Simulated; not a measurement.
# Y3S3LaTe, r2SCAN: a self-consistent calculation at fixed positions

Program: an electronic-structure code (development build), plane waves with its own PAW datasets. The cell is a stack of two films. It was generated, and needn't be a real material.

## Input

Lengths are in Å, energies in eV and positions fractional. Keys for the starting density, mixing and convergence are left out.

```yaml
crystal:
  lattice:
    - [4.332711, -0.03299, 0.008554]
    - [2.194926, -3.783813, -0.020531]
    - [0.026664, 0.089296, 13.532696]
  atoms:
    - { symbol: "Y", position: [0.342394, 0.720027, 0.064854] }
    - { symbol: "Y", position: [0.720299, 0.065793, 0.243299] }
    - { symbol: "Y", position: [0.046682, 0.39482, 0.443435] }
    - { symbol: S, position: [0.985375, 0.436695, 0.149625] }
    - { symbol: S, position: [0.375524, 0.713922, 0.346355] }
    - { symbol: S, position: [0.693314, 0.042479, 0.53682] }
    - { symbol: La, position: [0.718, 0.837232, 0.699138] }
    - { symbol: Te, position: [0.332539, 0.484463, 0.872308] }
kpoints:
  mp_grid: { grid: [5, 5, 2], shift: [0.5, 0.0, 0.5] }
magnetization:
  spin_polarized: false
scf:
  occupations: { method: fermi_dirac, width: 0.0563 }
  lower_state_search: "off"
hamiltonian:
  pseudopotentials: { kind: paw }
  xc: r2scan
total_charge: 2
basis:
  ecutwfc: 500
```

## Result

- Free energy: -27588.6404 eV per cell, -3448.5801 eV per atom (its zero depends on the PAW datasets)
- Energy extrapolated to zero smearing: -27588.6240 eV per cell
- Valence electrons: 76
- k-points at the start of the run: 25
- Spin: not polarised

Electrons near each atom are the smooth valence density's integral over a sphere (radii in Å: Y 1.40, S 1.32, La 1.40, Te 1.40). The spheres may overlap, only waves up to 11 Å⁻¹ are summed, and the values aren't ionic charges.

| Atom | Electrons |
|---|---|
| Y 1 | 8.78 |
| Y 2 | 8.81 |
| Y 3 | 8.70 |
| S 4 | 5.47 |
| S 5 | 5.40 |
| S 6 | 5.55 |
| La 7 | 8.19 |
| Te 8 | 14.08 |

Long-wave Fourier components of the smooth valence density, as its integral over the cell times exp(-iG·r), in electrons:

| h k l | d, Å | Re | Im |
|---|---|---|---|
| 0 0 1 | 13.532 | 2.34 | -5.34 |
| 0 0 2 | 6.766 | -2.09 | 5.47 |
| 0 0 3 | 4.511 | -9.27 | -1.02 |
| 1 1 0 | 3.781 | 0.38 | 13.8 |
| 0 1 0 | 3.767 | -9.30 | 4.64 |
| 1 0 0 | 3.731 | -5.46 | -4.01 |
| 1 1 -1 | 3.644 | 20.7 | 6.44 |
| 0 1 -1 | 3.641 | -6.52 | 9.90 |
| 1 1 1 | 3.638 | 4.19 | -0.06 |
| 0 1 1 | 3.616 | -12.4 | 0.40 |
| 1 0 1 | 3.606 | -4.66 | -18.1 |
| 1 0 -1 | 3.588 | -10.4 | -7.09 |
| 0 0 4 | 3.383 | -5.84 | 1.86 |
| 0 1 -2 | 3.310 | -12.5 | 12.5 |

This state isn't known to be the ground state.
